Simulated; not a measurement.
# V4B4, r2SCAN: a self-consistent calculation at fixed positions

Program: an electronic-structure code (development build), plane waves with its own PAW datasets. The cell is a known structure type with other elements put in, at an estimated volume. It was generated, and needn't be a real material.

## Input

Lengths are in Å, energies in eV and positions fractional. Keys for the starting density, mixing and convergence are left out.

```yaml
crystal:
  lattice:
    - [4.15679657, 0.0, 0.0]
    - [0.0, 5.63572532, 0.0]
    - [0.0, 0.0, 3.02144579]
  atoms:
    - { symbol: V, position: [0.125, 0.18, 0.25] }
    - { symbol: V, position: [0.875, 0.82, 0.75] }
    - { symbol: V, position: [0.625, 0.32, 0.75] }
    - { symbol: V, position: [0.375, 0.68, 0.25] }
    - { symbol: B, position: [0.61, 0.036, 0.25] }
    - { symbol: B, position: [0.39, 0.964, 0.75] }
    - { symbol: B, position: [0.11, 0.464, 0.75] }
    - { symbol: B, position: [0.89, 0.536, 0.25] }
kpoints:
  mp_grid: { grid: [4, 3, 6], shift: [0.5, 0.0, 0.5] }
magnetization:
  spin_polarized: false
scf:
  occupations: { method: methfessel_paxton, width: 0.0651 }
  lower_state_search: "off"
hamiltonian:
  pseudopotentials: { kind: paw }
  xc: r2scan
basis:
  ecutwfc: 500
```

## Result

- Free energy: -12301.5241 eV per cell, -1537.6905 eV per atom (its zero depends on the PAW datasets)
- Energy extrapolated to zero smearing: -12301.5241 eV per cell
- Valence electrons: 64
- k-points at the start of the run: 12
- Spin: not polarised

Electrons near each atom are the smooth valence density's integral over a sphere (radii in Å: V 1.40, B 1.15). The spheres may overlap, only waves up to 11 Å⁻¹ are summed, and the values aren't ionic charges.

| Atom | Electrons |
|---|---|
| V 1 | 12.95 |
| V 2 | 12.95 |
| V 3 | 12.95 |
| V 4 | 12.95 |
| B 5 | 3.45 |
| B 6 | 3.45 |
| B 7 | 3.45 |
| B 8 | 3.45 |

Long-wave Fourier components of the smooth valence density, as the integral over the cell of the density times exp(-iG·r), in electrons:

| h k l | d, Å | Re | Im |
|---|---|---|---|
| 1 1 0 | 3.345 | 5.97 | 0.00 |
| 1 -1 0 | 3.345 | 5.97 | 0.00 |
| 0 2 0 | 2.818 | -15.7 | 0.00 |
| 1 0 1 | 2.444 | -17.3 | 0.00 |
| 1 0 -1 | 2.444 | 17.3 | 0.00 |
| 1 2 0 | 2.332 | -13.6 | 0.00 |
| 1 -2 0 | 2.332 | 13.6 | 0.00 |
| 1 1 1 | 2.242 | -15.8 | 0.00 |
| 1 1 -1 | 2.242 | 15.8 | 0.00 |
| 1 -1 1 | 2.242 | 15.8 | 0.00 |
| 1 -1 -1 | 2.242 | -15.8 | 0.00 |
| 2 0 0 | 2.078 | 0.44 | 0.00 |
| 0 2 1 | 2.061 | -19.0 | 0.00 |
| 0 2 -1 | 2.061 | 19.0 | 0.00 |

This state isn't known to be the ground state.
